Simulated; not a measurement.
# Cu4Rh4Se8, PBE: a self-consistent calculation at fixed positions

Program: an electronic-structure code (development build), plane waves with its own PAW datasets. The cell is a known structure type with other elements put in, then strained and with its atoms displaced. It was generated, and needn't be a real material.

## Input

Lengths are in Å, energies in eV and positions fractional. Keys for the starting density, mixing and convergence are left out.

```yaml
crystal:
  lattice:
    - [5.712076, -0.031832, 0.062292]
    - [-0.031832, 5.688359, -0.013295]
    - [0.124461, -0.026564, 11.348954]
  atoms:
    - { symbol: Cu, position: [0.996141, 0.006256, 0.002822] }
    - { symbol: Cu, position: [0.985598, 0.010501, 0.499] }
    - { symbol: Cu, position: [0.006467, 0.993573, 0.249713] }
    - { symbol: Cu, position: [0.995325, 0.008037, 0.753014] }
    - { symbol: Rh, position: [0.99404, 0.499809, 0.999006] }
    - { symbol: Rh, position: [0.499043, 0.003259, 0.99917] }
    - { symbol: Rh, position: [0.996788, 0.508915, 0.501944] }
    - { symbol: Rh, position: [0.501378, 0.003123, 0.500355] }
    - { symbol: Se, position: [0.259712, 0.267941, 0.124893] }
    - { symbol: Se, position: [0.256679, 0.751572, 0.873373] }
    - { symbol: Se, position: [0.756096, 0.733076, 0.130212] }
    - { symbol: Se, position: [0.734865, 0.24913, 0.87412] }
    - { symbol: Se, position: [0.249052, 0.744997, 0.376318] }
    - { symbol: Se, position: [0.257399, 0.247174, 0.620712] }
    - { symbol: Se, position: [0.750506, 0.264407, 0.369896] }
    - { symbol: Se, position: [0.735394, 0.751431, 0.62611] }
kpoints:
  mp_grid: { grid: [3, 3, 2], shift: [0.0, 0.0, 0.0] }
magnetization:
  spin_polarized: false
scf:
  occupations: { method: fermi_dirac }
  lower_state_search: "off"
hamiltonian:
  pseudopotentials: { kind: paw }
  xc: pbe
basis:
  ecutwfc: 420
```

## Result

- Free energy: -95866.2511 eV per cell, -5991.6407 eV per atom (its zero depends on the PAW datasets)
- Energy extrapolated to zero smearing: -95865.9912 eV per cell
- Valence electrons: 272
- k-points at the start of the run: 10
- Spin: not polarised

Electrons near each atom are the smooth valence density's integral over a sphere (radii in Å: Cu 1.40, Rh 1.40, Se 1.40). The spheres may overlap, only waves up to 11 Å⁻¹ are summed, and the values aren't ionic charges.

| Atom | Electrons |
|---|---|
| Cu 1 | 18.53 |
| Cu 2 | 18.58 |
| Cu 3 | 18.44 |
| Cu 4 | 18.43 |
| Rh 5 | 16.19 |
| Rh 6 | 16.18 |
| Rh 7 | 16.19 |
| Rh 8 | 16.22 |
| Se 9 | 14.99 |
| Se 10 | 15.01 |
| Se 11 | 15.01 |
| Se 12 | 15.06 |
| Se 13 | 15.03 |
| Se 14 | 15.06 |
| Se 15 | 14.99 |
| Se 16 | 15.04 |

Long-wave Fourier components of the smooth valence density, as its integral over the cell times exp(-iG·r), in electrons:

| h k l | d, Å | Re | Im |
|---|---|---|---|
| 0 0 1 | 11.347 | -0.09 | -0.68 |
| 1 0 0 | 5.711 | 65.6 | 2.62 |
| 0 1 0 | 5.688 | 65.4 | -1.74 |
| 0 0 2 | 5.673 | 57.5 | 0.13 |
| 1 0 1 | 5.146 | -0.56 | -3.47 |
| 0 1 -1 | 5.094 | -1.81 | -4.06 |
| 0 1 1 | 5.076 | 0.42 | 2.34 |
| 1 0 -1 | 5.057 | 0.79 | 2.17 |
| 1 0 2 | 4.069 | -0.17 | 0.57 |
| 1 -1 0 | 4.053 | 12.5 | -0.65 |
| 0 1 -2 | 4.026 | 0.09 | -3.64 |
| 1 1 0 | 4.008 | 13.1 | 0.89 |
| 0 1 2 | 4.008 | 0.06 | -0.65 |
| 1 0 -2 | 3.982 | -0.20 | -0.15 |

This state isn't known to be the ground state.
